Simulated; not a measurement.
# Cs2Yb2S4, PBE: a self-consistent calculation at fixed positions

Program: an electronic-structure code (development build), plane waves with its own PAW datasets. The cell is a known structure type with other elements put in, then strained and with its atoms displaced. It was generated, and needn't be a real material.

## Input

Lengths are in Å, energies in eV and positions fractional. Keys for the starting density, mixing and convergence are left out.

```yaml
crystal:
  lattice:
    - [2.035111, 3.466042, 0.034315]
    - [-2.019078, 3.456785, 0.02361]
    - [0.042541, 0.132905, 16.069257]
  atoms:
    - { symbol: Cs, position: [0.334902, 0.322492, 0.242917] }
    - { symbol: Cs, position: [0.682277, 0.630773, 0.743517] }
    - { symbol: Yb, position: [0.019171, 0.026994, 0.003265] }
    - { symbol: Yb, position: [0.024152, 0.016833, 0.50708] }
    - { symbol: S, position: [0.310424, 0.355196, 0.590939] }
    - { symbol: S, position: [0.698933, 0.658509, 0.079621] }
    - { symbol: S, position: [0.340846, 0.286927, 0.91723] }
    - { symbol: S, position: [0.645367, 0.680129, 0.405397] }
kpoints:
  mp_grid: { grid: [5, 5, 2], shift: [0.0, 0.5, 0.5] }
magnetization:
  spin_polarized: false
scf:
  occupations: { method: fermi_dirac }
  lower_state_search: "off"
hamiltonian:
  pseudopotentials: { kind: paw }
  xc: pbe
basis:
  ecutwfc: 420
```

## Result

- Free energy: -42551.6102 eV per cell, -5318.9513 eV per atom (its zero depends on the PAW datasets)
- Energy extrapolated to zero smearing: -42551.4013 eV per cell
- Valence electrons: 90
- k-points at the start of the run: 25
- Spin: not polarised

Electrons near each atom are the smooth valence density's integral over a sphere (radii in Å: Cs 1.40, Yb 1.40, S 1.32). The spheres may overlap, only waves up to 11 Å⁻¹ are summed, and the values aren't ionic charges.

| Atom | Electrons |
|---|---|
| Cs 1 | 6.71 |
| Cs 2 | 6.71 |
| Yb 3 | 22.15 |
| Yb 4 | 21.99 |
| S 5 | 5.43 |
| S 6 | 5.43 |
| S 7 | 5.38 |
| S 8 | 5.28 |

Long-wave Fourier components of the smooth valence density, as its integral over the cell times exp(-iG·r), in electrons:

| h k l | d, Å | Re | Im |
|---|---|---|---|
| 0 0 1 | 16.067 | 0.49 | 0.55 |
| 0 0 2 | 8.034 | 39.8 | -3.92 |
| 0 0 3 | 5.356 | 2.20 | 1.54 |
| 0 0 4 | 4.017 | 37.4 | -3.71 |
| 1 0 0 | 3.505 | 25.3 | -4.76 |
| 0 1 0 | 3.491 | 24.5 | -5.61 |
| 1 1 0 | 3.461 | 22.7 | -10.2 |
| 1 0 1 | 3.434 | -0.33 | 1.92 |
| 1 0 -1 | 3.416 | 0.95 | 0.19 |
| 0 1 1 | 3.414 | 0.37 | -2.32 |
| 0 1 -1 | 3.409 | 0.69 | -1.68 |
| 1 1 1 | 3.395 | -0.14 | 0.32 |
| 1 1 -1 | 3.372 | -2.46 | -1.27 |
| 1 0 2 | 3.228 | 33.9 | -8.04 |

This state isn't known to be the ground state.
